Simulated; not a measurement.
# Ta2F4Cr2, r2SCAN: a self-consistent calculation at fixed positions

Program: an electronic-structure code (development build), plane waves with its own PAW datasets. The cell is a known structure type with other elements put in, at an estimated volume. It was generated, and needn't be a real material.

## Input

Lengths are in Å, energies in eV and positions fractional. Keys for the starting density, mixing and convergence are left out.

```yaml
crystal:
  lattice:
    - [1.37286705, 2.3778744, 0.0]
    - [-1.37286705, 2.3778744, 0.0]
    - [0.0, 0.0, 14.48628854]
  atoms:
    - { symbol: Ta, position: [0.3333, 0.3334, 0.25] }
    - { symbol: Ta, position: [0.6666, 0.6667, 0.75] }
    - { symbol: F, position: [0.0, 0.0, 0.16] }
    - { symbol: F, position: [0.0, 0.0, 0.66] }
    - { symbol: F, position: [0.0, 0.0, 0.34] }
    - { symbol: F, position: [0.0, 0.0, 0.84] }
    - { symbol: Cr, position: [0.0, 0.0, 0.0] }
    - { symbol: Cr, position: [0.0, 0.0, 0.5] }
kpoints:
  mp_grid: { grid: [7, 7, 2], shift: [0.0, 0.0, 0.5] }
magnetization:
  spin_polarized: true
scf:
  occupations: { method: fermi_dirac, width: 0.0404 }
hamiltonian:
  pseudopotentials: { kind: paw }
  xc: r2scan
basis:
  ecutwfc: 500
```

## Result

- Free energy: -29885.5921 eV per cell, -3735.6990 eV per atom (its zero depends on the PAW datasets)
- Energy extrapolated to zero smearing: -29885.5835 eV per cell
- Valence electrons: 82
- k-points at the start of the run: 16
- Spin: collinear
- Total spin moment of the cell: about 9.0 μB

Electrons near each atom are the smooth valence density's integral over a sphere (radii in Å: Ta 1.40, F 0.96, Cr 1.40). The spheres may overlap, only waves up to 11 Å⁻¹ are summed, and the values aren't ionic charges. The spin moments are the program's own, from other spheres that don't overlap.

| Atom | Electrons | Spin moment, μB |
|---|---|---|
| Ta 1 | 12.23 | 0.07 |
| Ta 2 | 12.23 | 0.07 |
| F 3 | 6.89 | 0.03 |
| F 4 | 6.89 | 0.03 |
| F 5 | 6.89 | 0.03 |
| F 6 | 6.89 | 0.03 |
| Cr 7 | 13.21 | 3.35 |
| Cr 8 | 13.21 | 3.35 |

Long-wave Fourier components of the smooth valence density, as its integral over the cell times exp(-iG·r), in electrons:

| h k l | d, Å | Re | Im |
|---|---|---|---|
| 0 0 2 | 7.243 | -8.03 | 0.00 |
| 0 0 4 | 3.622 | 22.9 | 0.00 |
| 0 0 6 | 2.414 | 23.6 | 0.00 |
| 0 1 0 | 2.378 | 29.5 | 0.00 |
| 1 0 0 | 2.378 | 29.5 | 0.00 |
| 1 1 0 | 2.378 | 29.5 | 0.00 |
| 0 1 1 | 2.346 | -7.88 | 0.00 |
| 0 1 -1 | 2.346 | 7.88 | 0.00 |
| 1 0 1 | 2.346 | -7.88 | 0.00 |
| 1 0 -1 | 2.346 | 7.88 | 0.00 |
| 1 1 1 | 2.346 | 7.88 | 0.00 |
| 1 1 -1 | 2.346 | -7.88 | 0.00 |
| 0 1 2 | 2.259 | 11.9 | 0.00 |
| 0 1 -2 | 2.259 | 11.9 | 0.00 |

This state isn't known to be the ground state.
